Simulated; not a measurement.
# FeKS2O8, r2SCAN: a self-consistent calculation at fixed positions

Program: an electronic-structure code (development build), plane waves with its own PAW datasets. The cell is a slab in vacuum. It was generated, and needn't be a real material.

## Input

Lengths are in Å, energies in eV and positions fractional. Keys for the starting density, mixing and convergence are left out.

```yaml
crystal:
  lattice:
    - [4.98519, 0.0, 0.0]
    - [-2.205848, 9.409393, 0.0]
    - [0.0, 0.0, 20.29037498]
  atoms:
    - { symbol: Fe, position: [0.090999, 0.963061, 0.43796298] }
    - { symbol: K, position: [0.298779, 0.319705, 0.53786393] }
    - { symbol: S, position: [0.044463, 0.657581, 0.53139847] }
    - { symbol: S, position: [0.624056, 0.010336, 0.55320025] }
    - { symbol: O, position: [0.868631, 0.704647, 0.58108216] }
    - { symbol: O, position: [0.765698, 0.948039, 0.49285788] }
    - { symbol: O, position: [0.892298, 0.508144, 0.50540506] }
    - { symbol: O, position: [0.76602, 0.145055, 0.57407521] }
    - { symbol: O, position: [0.275152, 0.622016, 0.54676175] }
    - { symbol: O, position: [0.094554, 0.151553, 0.41891784] }
    - { symbol: O, position: [0.309043, 0.019336, 0.52143589] }
    - { symbol: O, position: [0.118562, 0.740378, 0.46175314] }
kpoints:
  mp_grid: { grid: [4, 2, 1], shift: [0.5, 0.5, 0.0] }
magnetization:
  spin_polarized: false
scf:
  occupations: { method: fermi_dirac }
  lower_state_search: "off"
hamiltonian:
  pseudopotentials: { kind: paw }
  xc: r2scan
efield:
  axis: 3
  dipole_correction: true
basis:
  ecutwfc: 500
```

## Result

- Free energy: -12375.5636 eV per cell, -1031.2970 eV per atom (its zero depends on the PAW datasets)
- Energy extrapolated to zero smearing: -12375.3553 eV per cell
- Valence electrons: 85
- k-points at the start of the run: 4
- Spin: not polarised

Electrons near each atom are the smooth valence density's integral over a sphere (radii in Å: Fe 1.40, K 1.40, S 1.32, O 0.95). The spheres may overlap, only waves up to 11 Å⁻¹ are summed, and the values aren't ionic charges.

| Atom | Electrons |
|---|---|
| Fe 1 | 15.55 |
| K 2 | 7.78 |
| S 3 | 10.13 |
| S 4 | 7.79 |
| O 5 | 5.85 |
| O 6 | 5.77 |
| O 7 | 5.74 |
| O 8 | 6.00 |
| O 9 | 6.17 |
| O 10 | 5.38 |
| O 11 | 5.65 |
| O 12 | 5.69 |

Long-wave Fourier components of the smooth valence density, as its integral over the cell times exp(-iG·r), in electrons:

| h k l | d, Å | Re | Im |
|---|---|---|---|
| 0 0 1 | 20.290 | -79.6 | 2.87 |
| 0 0 2 | 10.145 | 64.8 | -5.21 |
| 0 1 0 | 9.409 | 19.8 | 7.84 |
| 0 1 1 | 8.536 | -18.5 | -14.5 |
| 0 1 -1 | 8.536 | -17.5 | -0.96 |
| 0 1 2 | 6.899 | 13.3 | 19.5 |
| 0 1 -2 | 6.899 | 12.7 | -4.94 |
| 0 0 3 | 6.763 | -44.2 | 6.69 |
| 0 1 3 | 5.492 | -5.12 | -22.0 |
| 0 1 -3 | 5.492 | -7.03 | 8.95 |
| 0 0 4 | 5.073 | 22.3 | -7.23 |
| 1 0 0 | 4.854 | 24.9 | -10.9 |
| 1 -1 0 | 4.781 | 3.96 | -10.9 |
| 1 0 1 | 4.720 | -29.2 | 4.18 |

This state isn't known to be the ground state.
